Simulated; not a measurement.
# Au3TmSnLa2Ge2, r2SCAN: a self-consistent calculation at fixed positions

Program: an electronic-structure code (development build), plane waves with its own PAW datasets. The cell is a stack of two films. It was generated, and needn't be a real material.

## Input

Lengths are in Å, energies in eV and positions fractional. Keys for the starting density, mixing and convergence are left out.

```yaml
crystal:
  lattice:
    - [4.698534, -0.000293, -0.00019]
    - [-2.349011, -4.068739, 0.00257]
    - [-0.000529, -0.007963, 13.087078]
  atoms:
    - { symbol: Au, position: [0.227863, 0.042628, 0.149252] }
    - { symbol: Tm, position: [0.532604, 0.673565, 0.228194] }
    - { symbol: Sn, position: [0.855513, 0.301429, 0.085806] }
    - { symbol: La, position: [0.304448, 0.526723, 0.588816] }
    - { symbol: La, position: [0.267636, 0.531924, 0.895312] }
    - { symbol: Au, position: [0.012902, 0.849782, 0.743227] }
    - { symbol: Au, position: [0.573046, 0.147341, 0.426912] }
    - { symbol: Ge, position: [0.956323, 0.826597, 0.442006] }
    - { symbol: Ge, position: [0.652346, 0.192392, 0.73987] }
kpoints:
  mp_grid: { grid: [5, 5, 2], shift: [0.0, 0.0, 0.5] }
magnetization:
  spin_polarized: false
scf:
  occupations: { method: fermi_dirac }
  lower_state_search: standard
hamiltonian:
  pseudopotentials: { kind: paw }
  xc: r2scan
basis:
  ecutwfc: 500
```

## Result

- Free energy: -79592.0835 eV per cell, -8843.5648 eV per atom (its zero depends on the PAW datasets)
- Energy extrapolated to zero smearing: -79591.8789 eV per cell
- Valence electrons: 144
- k-points at the start of the run: 25
- Spin: not polarised

Electrons near each atom are the smooth valence density's integral over a sphere (radii in Å: Au 1.40, Tm 1.40, Sn 1.40, La 1.40, Ge 1.40). The spheres may overlap, only waves up to 11 Å⁻¹ are summed, and the values aren't ionic charges.

| Atom | Electrons |
|---|---|
| Au 1 | 17.98 |
| Tm 2 | 20.82 |
| Sn 3 | 12.39 |
| La 4 | 8.07 |
| La 5 | 8.14 |
| Au 6 | 17.92 |
| Au 7 | 17.83 |
| Ge 8 | 12.86 |
| Ge 9 | 12.96 |

Long-wave Fourier components of the smooth valence density, as its integral over the cell times exp(-iG·r), in electrons:

| h k l | d, Å | Re | Im |
|---|---|---|---|
| 0 0 1 | 13.087 | -6.01 | -13.3 |
| 0 0 2 | 6.543 | -23.2 | -13.2 |
| 0 0 3 | 4.362 | -28.2 | -37.1 |
| 1 0 0 | 4.069 | -6.31 | 3.44 |
| 0 1 0 | 4.069 | 17.1 | 4.30 |
| 1 -1 0 | 4.069 | -0.64 | -13.9 |
| 0 1 1 | 3.887 | -4.42 | -7.93 |
| 1 0 1 | 3.886 | 4.91 | 10.9 |
| 1 -1 -1 | 3.886 | -7.53 | 22.0 |
| 1 0 -1 | 3.885 | 7.91 | -30.7 |
| 1 -1 1 | 3.885 | 7.77 | -0.54 |
| 0 1 -1 | 3.884 | -12.5 | -6.00 |
| 0 1 2 | 3.457 | -9.18 | -16.6 |
| 1 0 2 | 3.456 | 0.51 | -5.23 |

This state isn't known to be the ground state.
